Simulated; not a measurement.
# Pb2SrAl2, a composed functional: a self-consistent calculation at fixed positions

Program: an electronic-structure code (development build), plane waves with its own PAW datasets. The cell matches entry 7222882 of the Crystallography Open Database, at 1.047 times its volume per atom.

## Input

Lengths are in Å, energies in eV and positions fractional. Keys for the starting density, mixing and convergence are left out.

```yaml
crystal:
  lattice:
    - [0.0, 4.528747, 0.0]
    - [4.528747, 0.0, 0.0]
    - [2.264374, 2.264374, -5.681242]
  atoms:
    - { symbol: Pb, position: [0.378, 0.378, 0.244] }
    - { symbol: Pb, position: [0.622, 0.622, 0.756] }
    - { symbol: Sr, position: [0.0, 0.0, 0.0] }
    - { symbol: Al, position: [0.75, 0.25, 0.5] }
    - { symbol: Al, position: [0.25, 0.75, 0.5] }
kpoints:
  mp_grid: { grid: [3, 3, 2], shift: [0, 0, 0] }
magnetization:
  spin_polarized: false
scf:
  occupations: { method: fermi_dirac }
hamiltonian:
  pseudopotentials: { kind: paw }
  xc: { exchange: pbe, correlation: pbe, exx: { coeff: 0.389 } }
basis:
  ecutwfc: 420
```

## Result

The hybrid ran on the mesh above. Its free energy and density were then corrected to a 4×4×3 mesh, by adding the change that a PBE run showed between the two meshes.

- Free energy: -28438.7943 eV per cell, -5687.7589 eV per atom (its zero depends on the PAW datasets)
- Valence electrons: 44
- k-points at the start of the run: 8
- Spin: not polarised

Electrons near each atom are the smooth valence density's integral over a sphere (radii in Å: Pb 1.40, Sr 1.40, Al 1.40). The spheres may overlap, only waves up to 11 Å⁻¹ are summed, and the values aren't ionic charges.

| Atom | Electrons |
|---|---|
| Pb 1 | 12.41 |
| Pb 2 | 12.41 |
| Sr 3 | 8.04 |
| Al 4 | 2.12 |
| Al 5 | 2.12 |

Long-wave Fourier components of the smooth valence density, as its integral over the cell times exp(-iG·r), in electrons:

| h k l | d, Å | Re | Im |
|---|---|---|---|
| 0 0 1 | 5.681 | 4.64 | 0.00 |
| 0 1 0 | 4.207 | -7.97 | 0.00 |
| 0 1 1 | 4.207 | -7.99 | 0.00 |
| 1 0 0 | 4.207 | -7.97 | 0.00 |
| 1 0 1 | 4.207 | -7.99 | 0.00 |
| 1 -1 0 | 3.202 | 19.7 | 0.00 |
| 1 1 1 | 3.202 | 19.7 | 0.00 |
| 0 1 -1 | 2.905 | 14.1 | 0.00 |
| 1 0 -1 | 2.905 | 14.1 | 0.00 |
| 0 1 2 | 2.905 | 14.1 | 0.00 |
| 1 0 2 | 2.905 | 14.1 | 0.00 |
| 0 0 2 | 2.841 | -9.41 | 0.00 |
| 1 1 0 | 2.790 | 5.28 | 0.00 |
| 1 -1 1 | 2.790 | 5.29 | 0.00 |

This state isn't known to be the ground state.
